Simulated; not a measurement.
# V4O6, r2SCAN +U: a self-consistent calculation at fixed positions

Program: an electronic-structure code (development build), plane waves with its own PAW datasets. The cell is strained, with displaced atoms. It was generated, and needn't be a real material.

## Input

Lengths are in Å, energies in eV and positions fractional. Keys for the starting density, mixing and convergence are left out.

```yaml
crystal:
  lattice:
    - [5.27029617, -0.08198259, -0.07252079]
    - [3.04500962, 4.33309237, -0.09577932]
    - [3.03226565, 1.52881155, 3.84855359]
  atoms:
    - { symbol: V, position: [0.08415774, 0.08939153, 0.12001491], spin: 2.0 }
    - { symbol: V, position: [0.41277317, 0.39811294, 0.37477273], spin: 2.0 }
    - { symbol: V, position: [0.91058106, 0.87410545, 0.89975445], spin: 2.0 }
    - { symbol: V, position: [0.59365864, 0.60040758, 0.6230484], spin: 2.0 }
    - { symbol: O, position: [0.69786465, 0.783015, 0.25951433] }
    - { symbol: O, position: [0.24966329, 0.69911505, 0.80969607] }
    - { symbol: O, position: [0.81524075, 0.21895047, 0.69947217] }
    - { symbol: O, position: [0.29652645, 0.2152657, 0.76002422] }
    - { symbol: O, position: [0.75783655, 0.28802243, 0.21345398] }
    - { symbol: O, position: [0.20941501, 0.76355346, 0.30110958] }
kpoints:
  mp_grid: { grid: [5, 5, 5], shift: [0.0, 0.0, 0.0] }
magnetization:
  spin_polarized: true
scf:
  occupations: { method: fermi_dirac, width: 0.0125 }
hamiltonian:
  pseudopotentials: { kind: paw }
  xc: r2scan
  hubbard:
    projectors: all-electron-ortho-atomic
    sites: [{ species: V, l: d, u_eff: 1.95 }]
basis:
  ecutwfc: 500
```

## Result

- Free energy: -15038.1163 eV per cell, -1503.8116 eV per atom (its zero depends on the PAW datasets)
- Energy extrapolated to zero smearing: -15038.1157 eV per cell
- Valence electrons: 88
- k-points at the start of the run: 63
- Spin: collinear
- Total spin moment of the cell: about 0.2 μB

Electrons near each atom are the smooth valence density's integral over a sphere (radii in Å: V 1.40, O 0.95). The spheres may overlap, only waves up to 11 Å⁻¹ are summed, and the values aren't ionic charges. The spin moments are the program's own, from other spheres that don't overlap.

| Atom | Electrons | Spin moment, μB |
|---|---|---|
| V 1 | 18.96 | 0.46 |
| V 2 | 17.56 | 0.82 |
| V 3 | 18.51 | -0.48 |
| V 4 | 17.59 | -0.77 |
| O 5 | 6.73 | 0.08 |
| O 6 | 6.99 | 0.08 |
| O 7 | 6.47 | 0.08 |
| O 8 | 6.51 | -0.09 |
| O 9 | 7.09 | -0.08 |
| O 10 | 6.80 | -0.07 |

Long-wave Fourier components of the smooth valence density, as the integral over the cell of the density times exp(-iG·r), in electrons:

| h k l | d, Å | Re | Im |
|---|---|---|---|
| 1 1 1 | 4.416 | -1.02 | -0.52 |
| 0 1 0 | 4.080 | 0.19 | 1.65 |
| 1 0 0 | 4.040 | 0.71 | 0.31 |
| 0 0 1 | 3.909 | 0.96 | -1.18 |
| 1 1 0 | 3.557 | 22.3 | 0.44 |
| 1 0 1 | 3.555 | 19.2 | -0.87 |
| 0 1 1 | 3.538 | 15.3 | 0.49 |
| 1 2 1 | 2.639 | -34.1 | -1.64 |
| 2 1 1 | 2.624 | -31.7 | -0.29 |
| 1 1 2 | 2.545 | -33.3 | 0.32 |
| 1 -1 0 | 2.472 | 21.3 | -0.27 |
| 0 1 -1 | 2.417 | 19.6 | 2.28 |
| 1 0 -1 | 2.395 | 19.5 | -0.67 |
| 2 2 1 | 2.264 | -0.02 | -2.91 |

This state isn't known to be the ground state.
